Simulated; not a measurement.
# Li6Hg2, PBE: a self-consistent calculation at fixed positions

Program: an electronic-structure code (development build), plane waves with its own PAW datasets. The cell is strained, with displaced atoms. It was generated, and needn't be a real material.

## Input

Lengths are in Å, energies in eV and positions fractional. Keys for the starting density, mixing and convergence are left out.

```yaml
crystal:
  lattice:
    - [-3.449478, 6.539936, 3.260387]
    - [3.328756, -0.023665, 3.186995]
    - [3.412102, 3.304785, -0.107011]
  atoms:
    - { symbol: Li, position: [0.125754, 0.366653, 0.249937] }
    - { symbol: Li, position: [0.632212, 0.862893, 0.251345] }
    - { symbol: Li, position: [0.373662, 0.120708, 0.748278] }
    - { symbol: Li, position: [0.879376, 0.610277, 0.742843] }
    - { symbol: Hg, position: [0.001174, 0.002633, 0.995277] }
    - { symbol: Hg, position: [0.511712, 0.510673, 0.990389] }
    - { symbol: Li, position: [0.247556, 0.751523, 0.499258] }
    - { symbol: Li, position: [0.750013, 0.259764, 0.506621] }
kpoints:
  mp_grid: { grid: [3, 5, 5], shift: [0.5, 0.5, 0.5] }
magnetization:
  spin_polarized: false
scf:
  occupations: { method: fermi_dirac, width: 0.0526 }
  lower_state_search: "off"
hamiltonian:
  pseudopotentials: { kind: paw }
  xc: pbe
basis:
  ecutwfc: 420
```

## Result

- Free energy: -28857.2646 eV per cell, -3607.1581 eV per atom (its zero depends on the PAW datasets)
- Energy extrapolated to zero smearing: -28857.2491 eV per cell
- Valence electrons: 58
- k-points at the start of the run: 38
- Spin: not polarised

Electrons near each atom are the smooth valence density's integral over a sphere (radii in Å: Li 1.40, Hg 1.40). The spheres may overlap, only waves up to 11 Å⁻¹ are summed, and the values aren't ionic charges.

| Atom | Electrons |
|---|---|
| Li 1 | 2.64 |
| Li 2 | 2.66 |
| Li 3 | 2.63 |
| Li 4 | 2.67 |
| Hg 5 | 18.58 |
| Hg 6 | 18.57 |
| Li 7 | 2.52 |
| Li 8 | 2.53 |

Long-wave Fourier components of the smooth valence density, as its integral over the cell times exp(-iG·r), in electrons:

| h k l | d, Å | Re | Im |
|---|---|---|---|
| 1 0 0 | 7.692 | 0.24 | 1.24 |
| 1 0 1 | 4.024 | -0.06 | 0.47 |
| 0 1 1 | 4.020 | 0.40 | 0.17 |
| 0 1 0 | 3.922 | -0.22 | 0.69 |
| 0 0 1 | 3.920 | 25.6 | 1.43 |
| 2 0 0 | 3.846 | 25.2 | -2.46 |
| 1 -1 0 | 3.793 | 25.4 | -0.13 |
| 1 1 1 | 3.754 | 25.3 | -0.90 |
| 1 -1 -1 | 3.398 | 23.5 | -0.24 |
| 2 0 1 | 3.293 | 22.9 | -0.80 |
| 1 1 0 | 3.256 | 22.6 | -2.64 |
| 1 0 -1 | 3.128 | 0.03 | 1.20 |
| 2 -1 0 | 3.045 | -0.24 | 1.02 |
| 2 1 1 | 2.964 | -0.14 | 2.00 |

This state isn't known to be the ground state.
